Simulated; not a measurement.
# NaVSe2, r2SCANh: a self-consistent calculation at fixed positions

Program: an electronic-structure code (development build), plane waves with its own PAW datasets. The cell is a known structure type with other elements put in, at an estimated volume. It was generated, and needn't be a real material.

## Input

Lengths are in Å, energies in eV and positions fractional. Keys for the starting density, mixing and convergence are left out.

```yaml
crystal:
  lattice:
    - [1.879145, 3.254769, 0.0]
    - [-1.879145, 3.254769, 0.0]
    - [0.0, -2.169846, 6.846014]
  atoms:
    - { symbol: Na, position: [0.5, 0.5, 0.5] }
    - { symbol: V, position: [0.0, 0.0, 0.0], spin: 2.0 }
    - { symbol: Se, position: [0.2656, 0.2656, 0.7968] }
    - { symbol: Se, position: [0.7344, 0.7344, 0.2032] }
kpoints:
  mp_grid: { grid: [6, 6, 3], shift: [0, 0, 0] }
magnetization:
  spin_polarized: true
scf:
  occupations: { method: fermi_dirac }
hamiltonian:
  pseudopotentials: { kind: paw }
  xc: r2scanh
basis:
  ecutwfc: 500
```

## Result

- Free energy: -15365.3364 eV per cell, -3841.3341 eV per atom (its zero depends on the PAW datasets)
- Energy extrapolated to zero smearing: -15365.3361 eV per cell
- Valence electrons: 54
- k-points at the start of the run: 34
- Spin: collinear
- Total spin moment of the cell: about 2.0 μB

Electrons near each atom are the smooth valence density's integral over a sphere (radii in Å: Na 1.40, V 1.40, Se 1.40). The spheres may overlap, only waves up to 11 Å⁻¹ are summed, and the values aren't ionic charges. The spin moments are the program's own, from other spheres that don't overlap.

| Atom | Electrons | Spin moment, μB |
|---|---|---|
| Na 1 | 8.29 | 0.00 |
| V 2 | 11.98 | 1.87 |
| Se 3 | 15.23 | -0.04 |
| Se 4 | 15.23 | -0.04 |

Long-wave Fourier components of the smooth valence density, as its integral over the cell times exp(-iG·r), in electrons:

| h k l | d, Å | Re | Im |
|---|---|---|---|
| 0 0 1 | 6.846 | 12.0 | 0.00 |
| 0 0 2 | 3.423 | -3.76 | 0.00 |
| 1 1 -1 | 3.215 | -0.43 | 0.00 |
| 0 1 0 | 3.215 | -0.43 | 0.00 |
| 1 0 0 | 3.215 | -0.43 | 0.00 |
| 0 1 -1 | 3.103 | -6.78 | 0.00 |
| 1 0 -1 | 3.103 | -6.78 | 0.00 |
| 1 1 0 | 3.103 | -6.77 | 0.00 |
| 0 1 1 | 2.749 | 33.2 | 0.00 |
| 1 0 1 | 2.749 | 33.2 | 0.00 |
| 1 1 -2 | 2.749 | 33.2 | 0.00 |
| 1 1 1 | 2.551 | -8.02 | 0.00 |
| 0 1 -2 | 2.551 | -8.02 | 0.00 |
| 1 0 -2 | 2.551 | -8.02 | 0.00 |

This state isn't known to be the ground state.
